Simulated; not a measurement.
# ScMn4Al8, a composed functional: a self-consistent calculation at fixed positions

Program: an electronic-structure code (development build), plane waves with its own PAW datasets. The cell is disordered. It was generated, and needn't be a real material.

## Input

Lengths are in Å, energies in eV and positions fractional. Keys for the starting density, mixing and convergence are left out.

```yaml
crystal:
  lattice:
    - [6.38859, -1.063524, -0.169717]
    - [-0.320492, 6.034646, 1.458708]
    - [0.23447, -0.520607, 4.997803]
  atoms:
    - { symbol: Sc, position: [0.32891, 0.216334, 0.071946] }
    - { symbol: Mn, position: [0.674919, 0.475597, 0.225072] }
    - { symbol: Mn, position: [0.434519, 0.603866, 0.542826] }
    - { symbol: Mn, position: [0.109694, 0.849556, 0.41627] }
    - { symbol: Mn, position: [0.676086, 0.032268, 0.184823] }
    - { symbol: Al, position: [0.395628, 0.952871, 0.711884] }
    - { symbol: Al, position: [0.096326, 0.442503, 0.756776] }
    - { symbol: Al, position: [0.743296, 0.4794, 0.734708] }
    - { symbol: Al, position: [0.059032, 0.070037, 0.748049] }
    - { symbol: Al, position: [0.742142, 0.867005, 0.64311] }
    - { symbol: Al, position: [0.033894, 0.634356, 0.076656] }
    - { symbol: Al, position: [0.400211, 0.658163, 0.051742] }
    - { symbol: Al, position: [0.94297, 0.292376, 0.395703] }
kpoints:
  mp_grid: { grid: [3, 3, 4], shift: [0.0, 0.0, 0.5] }
magnetization:
  spin_polarized: false
scf:
  occupations: { method: fermi_dirac }
  lower_state_search: "off"
hamiltonian:
  pseudopotentials: { kind: paw }
  xc:
    exchange: { pbe: { weight: 1.0, kappa: 1.242, mu: 0.1301 } }
    correlation: pbe
basis:
  ecutwfc: 420
```

## Result

- Free energy: -21770.0411 eV per cell, -1674.6185 eV per atom (its zero depends on the PAW datasets)
- Energy extrapolated to zero smearing: -21769.7745 eV per cell
- Valence electrons: 95
- k-points at the start of the run: 18
- Spin: not polarised

Electrons near each atom are the smooth valence density's integral over a sphere (radii in Å: Sc 1.40, Mn 1.40, Al 1.40). The spheres may overlap, only waves up to 11 Å⁻¹ are summed, and the values aren't ionic charges.

| Atom | Electrons |
|---|---|
| Sc 1 | 9.82 |
| Mn 2 | 14.78 |
| Mn 3 | 14.81 |
| Mn 4 | 14.63 |
| Mn 5 | 14.28 |
| Al 6 | 2.50 |
| Al 7 | 2.93 |
| Al 8 | 2.48 |
| Al 9 | 2.79 |
| Al 10 | 2.61 |
| Al 11 | 2.75 |
| Al 12 | 2.60 |
| Al 13 | 2.62 |

Long-wave Fourier components of the smooth valence density, as its integral over the cell times exp(-iG·r), in electrons:

| h k l | d, Å | Re | Im |
|---|---|---|---|
| 1 0 0 | 6.311 | -14.7 | 1.92 |
| 0 1 0 | 6.008 | -2.81 | 6.81 |
| 0 0 1 | 4.976 | -8.58 | -25.9 |
| 1 -1 0 | 4.936 | 5.91 | -6.91 |
| 0 1 1 | 4.131 | 1.17 | -26.4 |
| 1 0 1 | 4.042 | 10.4 | 13.7 |
| 1 1 0 | 3.935 | 18.7 | 1.58 |
| 1 0 -1 | 3.786 | -18.5 | 4.65 |
| 1 -1 -1 | 3.622 | 10.2 | -5.84 |
| 0 1 -1 | 3.591 | 9.62 | -16.3 |
| 1 -1 1 | 3.398 | -15.0 | 0.62 |
| 1 1 1 | 3.311 | -19.9 | 1.05 |
| 2 0 0 | 3.155 | -6.11 | -14.2 |
| 2 -1 0 | 3.092 | -11.0 | -21.8 |

This state isn't known to be the ground state.
